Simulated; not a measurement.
# GeCNH7, CAM-B3LYP: a self-consistent calculation at fixed positions

Program: an electronic-structure code (development build), plane waves with its own PAW datasets. The system is an isolated atom, molecule or cluster in a periodic box.

## Input

Lengths are in Å, energies in eV and positions fractional. Keys for the starting density, mixing and convergence are left out.

```yaml
crystal:
  lattice:
    - [12.45317, 0.0, 0.0]
    - [0.0, 11.523526, 0.0]
    - [0.0, 0.0, 11.384421]
  atoms:
    - { symbol: Ge, position: [0.57308098, 0.494488839, 0.488402671] }
    - { symbol: C, position: [0.424281499, 0.561639928, 0.473677033] }
    - { symbol: "N", position: [0.351343701, 0.481221593, 0.445751712] }
    - { symbol: H, position: [0.566983499, 0.37968785, 0.42659739] }
    - { symbol: H, position: [0.648656299, 0.572309996, 0.437580402] }
    - { symbol: H, position: [0.588001538, 0.466357981, 0.615672784] }
    - { symbol: H, position: [0.42488187, 0.62031215, 0.410157157] }
    - { symbol: H, position: [0.41128242, 0.615974033, 0.560352246] }
    - { symbol: H, position: [0.361172817, 0.411248935, 0.527605342] }
    - { symbol: H, position: [0.36501386, 0.431118195, 0.384327216] }
kpoints:
  mp_grid: { grid: [1, 1, 1], shift: [0, 0, 0] }
magnetization:
  spin_polarized: false
scf:
  occupations: { method: fixed }
hamiltonian:
  pseudopotentials: { kind: paw }
  xc: cam_b3lyp
basis:
  ecutwfc: 420
```

## Result

- Free energy: -5053.2310 eV per cell, -505.3231 eV per atom (its zero depends on the PAW datasets)
- Valence electrons: 30
- k-points at the start of the run: 1
- Spin: not polarised

Electrons near each atom are the smooth valence density's integral over a sphere (radii in Å: Ge 1.40, C 1.06, N 1.02, H 0.66). The spheres may overlap, only waves up to 11 Å⁻¹ are summed, and the values aren't ionic charges.

| Atom | Electrons |
|---|---|
| Ge 1 | 13.77 |
| C 2 | 4.84 |
| N 3 | 5.56 |
| H 4 | 0.72 |
| H 5 | 0.77 |
| H 6 | 0.72 |
| H 7 | 1.03 |
| H 8 | 0.78 |
| H 9 | 0.68 |
| H 10 | 1.17 |

Long-wave Fourier components of the smooth valence density, as its integral over the cell times exp(-iG·r), in electrons:

| h k l | d, Å | Re | Im |
|---|---|---|---|
| 1 0 0 | 12.453 | -23.7 | -0.41 |
| 0 1 0 | 11.524 | -27.6 | 0.40 |
| 0 0 1 | 11.384 | -27.8 | -4.04 |
| 1 1 0 | 8.458 | 22.3 | -0.47 |
| 1 -1 0 | 8.458 | 21.4 | 0.59 |
| 1 0 1 | 8.402 | 20.6 | 2.99 |
| 1 0 -1 | 8.402 | 23.5 | -2.70 |
| 0 1 1 | 8.099 | 25.7 | 3.21 |
| 0 1 -1 | 8.099 | 25.7 | -4.08 |
| 1 1 1 | 6.789 | -19.4 | -1.62 |
| 1 1 -1 | 6.789 | -22.2 | 3.06 |
| 1 -1 1 | 6.789 | -18.6 | -3.08 |
| 1 -1 -1 | 6.789 | -21.4 | 2.36 |
| 2 0 0 | 6.227 | 9.60 | -2.06 |

This state isn't known to be the ground state.
